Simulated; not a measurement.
# MgFeF5, PBE: a self-consistent calculation at fixed positions

Program: an electronic-structure code (development build), plane waves with its own PAW datasets. The cell is a known structure type with other elements put in, then strained and with its atoms displaced. It was generated, and needn't be a real material.

## Input

Lengths are in Å, energies in eV and positions fractional. Keys for the starting density, mixing and convergence are left out.

```yaml
crystal:
  lattice:
    - [-0.045978, -0.000543, 3.4709]
    - [3.442022, -2.85405, 1.688759]
    - [3.631214, 3.024044, -1.783078]
  atoms:
    - { symbol: Mg, position: [0.01697, 0.990281, 0.00402] }
    - { symbol: Fe, position: [0.993299, 0.490943, 0.485444] }
    - { symbol: F, position: [0.991426, 0.74289, 0.74032] }
    - { symbol: F, position: [0.979671, 0.267117, 0.266945] }
    - { symbol: F, position: [0.491026, 0.510833, 0.498585] }
    - { symbol: F, position: [0.67233, 0.803394, 0.19025] }
    - { symbol: F, position: [0.304018, 0.214973, 0.788412] }
kpoints:
  mp_grid: { grid: [6, 4, 4], shift: [0.5, 0.0, 0.5] }
magnetization:
  spin_polarized: false
scf:
  occupations: { method: fermi_dirac }
  lower_state_search: "off"
hamiltonian:
  pseudopotentials: { kind: paw }
  xc: pbe
basis:
  ecutwfc: 420
```

## Result

- Free energy: -10447.5819 eV per cell, -1492.5117 eV per atom (its zero depends on the PAW datasets)
- Energy extrapolated to zero smearing: -10447.4860 eV per cell
- Valence electrons: 61
- k-points at the start of the run: 48
- Spin: not polarised

Electrons near each atom are the smooth valence density's integral over a sphere (radii in Å: Mg 1.40, Fe 1.40, F 0.96). The spheres may overlap, only waves up to 11 Å⁻¹ are summed, and the values aren't ionic charges.

| Atom | Electrons |
|---|---|
| Mg 1 | 9.89 |
| Fe 2 | 19.76 |
| F 3 | 6.83 |
| F 4 | 6.97 |
| F 5 | 6.88 |
| F 6 | 6.83 |
| F 7 | 6.84 |

Long-wave Fourier components of the smooth valence density, as its integral over the cell times exp(-iG·r), in electrons:

| h k l | d, Å | Re | Im |
|---|---|---|---|
| 0 0 1 | 4.628 | -8.71 | -1.13 |
| 0 1 0 | 4.412 | -8.88 | 0.07 |
| 0 1 1 | 3.533 | 25.4 | 2.49 |
| 1 0 -1 | 3.148 | -11.3 | -0.02 |
| 1 1 0 | 3.082 | -10.2 | -1.70 |
| 1 0 0 | 2.988 | 19.3 | 0.08 |
| 1 1 -1 | 2.987 | 21.9 | 1.03 |
| 0 1 -1 | 2.936 | 25.4 | 0.84 |
| 1 0 -2 | 2.336 | 0.28 | -3.04 |
| 0 0 2 | 2.314 | 3.69 | 0.94 |
| 1 1 1 | 2.283 | -2.01 | 0.72 |
| 1 -1 -1 | 2.280 | -1.22 | -3.95 |
| 1 2 0 | 2.229 | 0.75 | 1.71 |
| 0 1 2 | 2.223 | -2.25 | -1.87 |

This state isn't known to be the ground state.
